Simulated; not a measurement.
# Ba2CaTeO6, BLYP: a self-consistent calculation at fixed positions

Program: an electronic-structure code (development build), plane waves with its own PAW datasets. The cell is strained, with displaced atoms. It was generated, and needn't be a real material.

## Input

Lengths are in Å, energies in eV and positions fractional. Keys for the starting density, mixing and convergence are left out.

```yaml
crystal:
  lattice:
    - [-0.025129, 4.322796, 4.227292]
    - [4.2914, 0.010697, 4.191465]
    - [4.312628, 4.308198, -0.010531]
  atoms:
    - { symbol: Ba, position: [0.26191, 0.205381, 0.211699] }
    - { symbol: Ba, position: [0.767385, 0.725975, 0.755593] }
    - { symbol: Ca, position: [0.008603, 0.005146, 0.984899] }
    - { symbol: Te, position: [0.475742, 0.530792, 0.498796] }
    - { symbol: O, position: [0.718336, 0.288877, 0.271447] }
    - { symbol: O, position: [0.263511, 0.745162, 0.262847] }
    - { symbol: O, position: [0.266582, 0.725071, 0.749428] }
    - { symbol: O, position: [0.724323, 0.272481, 0.740009] }
    - { symbol: O, position: [0.258747, 0.233878, 0.753061] }
    - { symbol: O, position: [0.712187, 0.745378, 0.253403] }
kpoints:
  mp_grid: { grid: [4, 4, 4], shift: [0.5, 0.0, 0.0] }
magnetization:
  spin_polarized: false
scf:
  occupations: { method: fermi_dirac }
  lower_state_search: "off"
hamiltonian:
  pseudopotentials: { kind: paw }
  xc: blyp
basis:
  ecutwfc: 420
```

## Result

- Free energy: -24180.2085 eV per cell, -2418.0209 eV per atom (its zero depends on the PAW datasets)
- Energy extrapolated to zero smearing: -24180.2085 eV per cell
- Valence electrons: 82
- k-points at the start of the run: 32
- Spin: not polarised

Electrons near each atom are the smooth valence density's integral over a sphere (radii in Å: Ba 1.40, Ca 1.40, Te 1.40, O 0.95). The spheres may overlap, only waves up to 11 Å⁻¹ are summed, and the values aren't ionic charges.

| Atom | Electrons |
|---|---|
| Ba 1 | 7.39 |
| Ba 2 | 7.34 |
| Ca 3 | 8.87 |
| Te 4 | 14.84 |
| O 5 | 5.66 |
| O 6 | 5.74 |
| O 7 | 5.73 |
| O 8 | 5.64 |
| O 9 | 5.67 |
| O 10 | 5.75 |

Long-wave Fourier components of the smooth valence density, as its integral over the cell times exp(-iG·r), in electrons:

| h k l | d, Å | Re | Im |
|---|---|---|---|
| 1 0 0 | 4.970 | -9.01 | -2.52 |
| 0 0 1 | 4.948 | -4.55 | 0.85 |
| 1 1 1 | 4.931 | -11.1 | -0.19 |
| 0 1 0 | 4.915 | -6.39 | 2.31 |
| 0 1 1 | 4.314 | 19.2 | -4.24 |
| 1 0 1 | 4.310 | 18.2 | 2.27 |
| 1 1 0 | 4.214 | 18.4 | -4.25 |
| 1 -1 0 | 3.050 | 12.7 | -0.55 |
| 1 1 2 | 3.048 | 12.3 | 5.04 |
| 1 0 -1 | 3.031 | 12.8 | -2.48 |
| 2 1 1 | 3.022 | 13.1 | -0.51 |
| 0 1 -1 | 3.004 | 12.3 | -1.94 |
| 1 2 1 | 2.998 | 12.1 | -1.02 |
| 1 -1 -1 | 2.606 | -1.04 | -3.32 |

This state isn't known to be the ground state.
